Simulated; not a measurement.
# CuSn3, r2SCAN: a self-consistent calculation at fixed positions

Program: an electronic-structure code (development build), plane waves with its own PAW datasets. The cell is a known structure type with other elements put in, then strained and with its atoms displaced. It was generated, and needn't be a real material.

## Input

Lengths are in Å, energies in eV and positions fractional. Keys for the starting density, mixing and convergence are left out.

```yaml
crystal:
  lattice:
    - [4.43734, -0.043826, 0.079254]
    - [-0.043826, 4.456663, 0.061912]
    - [0.079254, 0.061912, 4.496102]
  atoms:
    - { symbol: Cu, position: [0.941111, 0.003976, 0.998437] }
    - { symbol: Sn, position: [0.025935, 0.489355, 0.528979] }
    - { symbol: Sn, position: [0.388558, 0.973488, 0.44099] }
    - { symbol: Sn, position: [0.576951, 0.557223, 0.060196] }
kpoints:
  mp_grid: { grid: [4, 4, 4], shift: [0.5, 0.0, 0.5] }
magnetization:
  spin_polarized: false
scf:
  occupations: { method: methfessel_paxton, width: 0.0148 }
  lower_state_search: "off"
hamiltonian:
  pseudopotentials: { kind: paw }
  xc: r2scan
basis:
  ecutwfc: 500
```

## Result

- Free energy: -24744.9325 eV per cell, -6186.2331 eV per atom (its zero depends on the PAW datasets)
- Energy extrapolated to zero smearing: -24744.9324 eV per cell
- Valence electrons: 61
- k-points at the start of the run: 32
- Spin: not polarised

Electrons near each atom are the smooth valence density's integral over a sphere (radii in Å: Cu 1.40, Sn 1.40). The spheres may overlap, only waves up to 11 Å⁻¹ are summed, and the values aren't ionic charges.

| Atom | Electrons |
|---|---|
| Cu 1 | 18.35 |
| Sn 2 | 12.31 |
| Sn 3 | 12.37 |
| Sn 4 | 12.35 |

Long-wave Fourier components of the smooth valence density, as its integral over the cell times exp(-iG·r), in electrons:

| h k l | d, Å | Re | Im |
|---|---|---|---|
| 0 0 1 | 4.493 | 6.22 | -5.69 |
| 0 1 0 | 4.455 | 6.63 | 4.36 |
| 1 0 0 | 4.435 | 8.48 | 2.42 |
| 1 0 1 | 3.214 | 4.35 | 22.6 |
| 0 1 1 | 3.209 | 9.80 | 0.18 |
| 1 -1 0 | 3.175 | 6.60 | 2.30 |
| 0 1 -1 | 3.120 | 6.30 | 3.12 |
| 1 1 0 | 3.111 | 5.72 | -6.79 |
| 1 0 -1 | 3.101 | 5.06 | 8.68 |
| 1 1 1 | 2.613 | 24.4 | 2.83 |
| 1 -1 1 | 2.600 | 29.7 | 4.64 |
| 1 -1 -1 | 2.586 | 33.4 | 7.68 |
| 1 1 -1 | 2.506 | 31.5 | 5.19 |
| 0 0 2 | 2.246 | 26.9 | -1.97 |

This state isn't known to be the ground state.
